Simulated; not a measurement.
# Lu2Pt2Si4, a composed functional: a self-consistent calculation at fixed positions

Program: an electronic-structure code (development build), plane waves with its own PAW datasets. The cell is a known structure type with other elements put in, at an estimated volume, with no exact symmetry. It was generated, and needn't be a real material.

## Input

Lengths are in Å, energies in eV and positions fractional. Keys for the starting density, mixing and convergence are left out.

```yaml
crystal:
  lattice:
    - [4.11360403, -0.05852514, 0.04157534]
    - [2.170891, -8.09053266, 0.11171177]
    - [-0.04109048, 0.04609798, -4.09918683]
  atoms:
    - { symbol: Lu, position: [0.112963, 0.789061, 0.752314] }
    - { symbol: Lu, position: [0.889138, 0.219505, 0.253974] }
    - { symbol: Pt, position: [0.263538, 0.374625, 0.723223] }
    - { symbol: Pt, position: [0.669405, 0.625569, 0.228673] }
    - { symbol: Si, position: [0.724243, 0.512965, 0.758533] }
    - { symbol: Si, position: [0.302575, 0.482657, 0.274006] }
    - { symbol: Si, position: [0.466846, 0.105558, 0.730432] }
    - { symbol: Si, position: [0.561039, 0.924901, 0.245394] }
kpoints:
  mp_grid: { grid: [5, 3, 5], shift: [0.5, 0.5, 0.0] }
magnetization:
  spin_polarized: false
scf:
  occupations: { method: cold, width: 0.0928 }
  lower_state_search: "off"
hamiltonian:
  pseudopotentials: { kind: paw }
  xc: { exchange: rpw86, correlation: none }
basis:
  ecutwfc: 420
```

## Result

- Free energy: -56845.9485 eV per cell, -7105.7436 eV per atom (its zero depends on the PAW datasets)
- Energy extrapolated to zero smearing: -56845.9467 eV per cell
- Valence electrons: 102
- k-points at the start of the run: 38
- Spin: not polarised

Electrons near each atom are the smooth valence density's integral over a sphere (radii in Å: Lu 1.40, Pt 1.40, Si 1.40). The spheres may overlap, only waves up to 11 Å⁻¹ are summed, and the values aren't ionic charges.

| Atom | Electrons |
|---|---|
| Lu 1 | 22.86 |
| Lu 2 | 22.94 |
| Pt 3 | 17.87 |
| Pt 4 | 17.72 |
| Si 5 | 4.69 |
| Si 6 | 4.70 |
| Si 7 | 3.83 |
| Si 8 | 3.54 |

Long-wave Fourier components of the smooth valence density, as its integral over the cell times exp(-iG·r), in electrons:

| h k l | d, Å | Re | Im |
|---|---|---|---|
| 0 1 0 | 8.057 | -14.4 | -0.90 |
| 0 0 1 | 4.098 | -1.07 | -0.10 |
| 0 2 0 | 4.029 | -30.3 | 1.69 |
| 1 1 0 | 4.011 | 15.9 | -3.07 |
| 1 0 0 | 3.958 | 17.7 | -1.39 |
| 0 1 -1 | 3.686 | 18.1 | 2.87 |
| 0 1 1 | 3.620 | -17.4 | 4.47 |
| 1 2 0 | 3.310 | 5.05 | 6.22 |
| 1 -1 0 | 3.222 | 2.50 | 3.90 |
| 0 2 -1 | 2.905 | 32.8 | -3.26 |
| 1 1 -1 | 2.902 | 37.4 | 0.62 |
| 1 0 -1 | 2.866 | -39.9 | -1.31 |
| 0 2 1 | 2.842 | -32.2 | -2.33 |
| 1 1 1 | 2.832 | -35.3 | -5.65 |

This state isn't known to be the ground state.
